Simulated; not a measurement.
# SCNH4, a composed functional: a self-consistent calculation at fixed positions

Program: an electronic-structure code (development build), plane waves with its own PAW datasets. The system is an isolated atom, molecule or cluster in a periodic box.

## Input

Lengths are in Å, energies in eV and positions fractional. Keys for the starting density, mixing and convergence are left out.

```yaml
crystal:
  lattice:
    - [10.908609, 0.0, 0.0]
    - [0.0, 11.035604, 0.0]
    - [0.0, 0.0, 10.068484]
  atoms:
    - { symbol: S, position: [0.412594712, 0.574638585, 0.469896254] }
    - { symbol: C, position: [0.576514881, 0.550141223, 0.445012074], spin: 1.0 }
    - { symbol: "N", position: [0.382128107, 0.425874081, 0.530338869] }
    - { symbol: H, position: [0.616854883, 0.632150707, 0.409612463] }
    - { symbol: H, position: [0.617871893, 0.52689112, 0.538686297] }
    - { symbol: H, position: [0.385146752, 0.367849293, 0.445938319] }
    - { symbol: H, position: [0.452919343, 0.395951198, 0.590387537] }
kpoints:
  mp_grid: { grid: [1, 1, 1], shift: [0.0, 0.0, 0.0] }
magnetization:
  spin_polarized: true
scf:
  occupations: { method: fermi_dirac }
hamiltonian:
  pseudopotentials: { kind: paw }
  xc: { exchange: { b88: 0.45, rpbe: 0.55 }, correlation: pbe }
basis:
  ecutwfc: 420
```

## Result

- Free energy: -1605.1665 eV per cell, -229.3095 eV per atom (its zero depends on the PAW datasets)
- Energy extrapolated to zero smearing: -1605.1661 eV per cell
- Valence electrons: 19
- k-points at the start of the run: 1
- Spin: collinear
- Total spin moment of the cell: about 1.0 μB

Electrons near each atom are the smooth valence density's integral over a sphere (radii in Å: S 1.32, C 1.06, N 1.02, H 0.66). The spheres may overlap, only waves up to 11 Å⁻¹ are summed, and the values aren't ionic charges. The spin moments are the program's own, from other spheres that don't overlap.

| Atom | Electrons | Spin moment, μB |
|---|---|---|
| S 1 | 5.61 | 0.09 |
| C 2 | 4.15 | 0.13 |
| N 3 | 5.25 | 0.00 |
| H 4 | 0.90 | 0.00 |
| H 5 | 0.89 | 0.01 |
| H 6 | 0.88 | 0.00 |
| H 7 | 0.93 | 0.00 |

Long-wave Fourier components of the smooth valence density, as its integral over the cell times exp(-iG·r), in electrons:

| h k l | d, Å | Re | Im |
|---|---|---|---|
| 0 1 0 | 11.036 | -16.1 | 1.18 |
| 1 0 0 | 10.909 | -14.7 | -4.14 |
| 0 0 1 | 10.069 | -17.2 | -1.51 |
| 1 1 0 | 7.758 | 10.7 | 2.19 |
| 1 -1 0 | 7.758 | 14.4 | 4.48 |
| 0 1 1 | 7.438 | 16.2 | 0.29 |
| 0 1 -1 | 7.438 | 12.9 | -2.18 |
| 1 0 1 | 7.399 | 14.2 | 5.18 |
| 1 0 -1 | 7.399 | 12.4 | 2.62 |
| 1 1 1 | 6.145 | -11.7 | -3.37 |
| 1 1 -1 | 6.145 | -7.61 | -1.00 |
| 1 -1 1 | 6.145 | -12.5 | -5.05 |
| 1 -1 -1 | 6.145 | -13.5 | -3.15 |
| 0 2 0 | 5.518 | 9.16 | -1.68 |

This state isn't known to be the ground state.
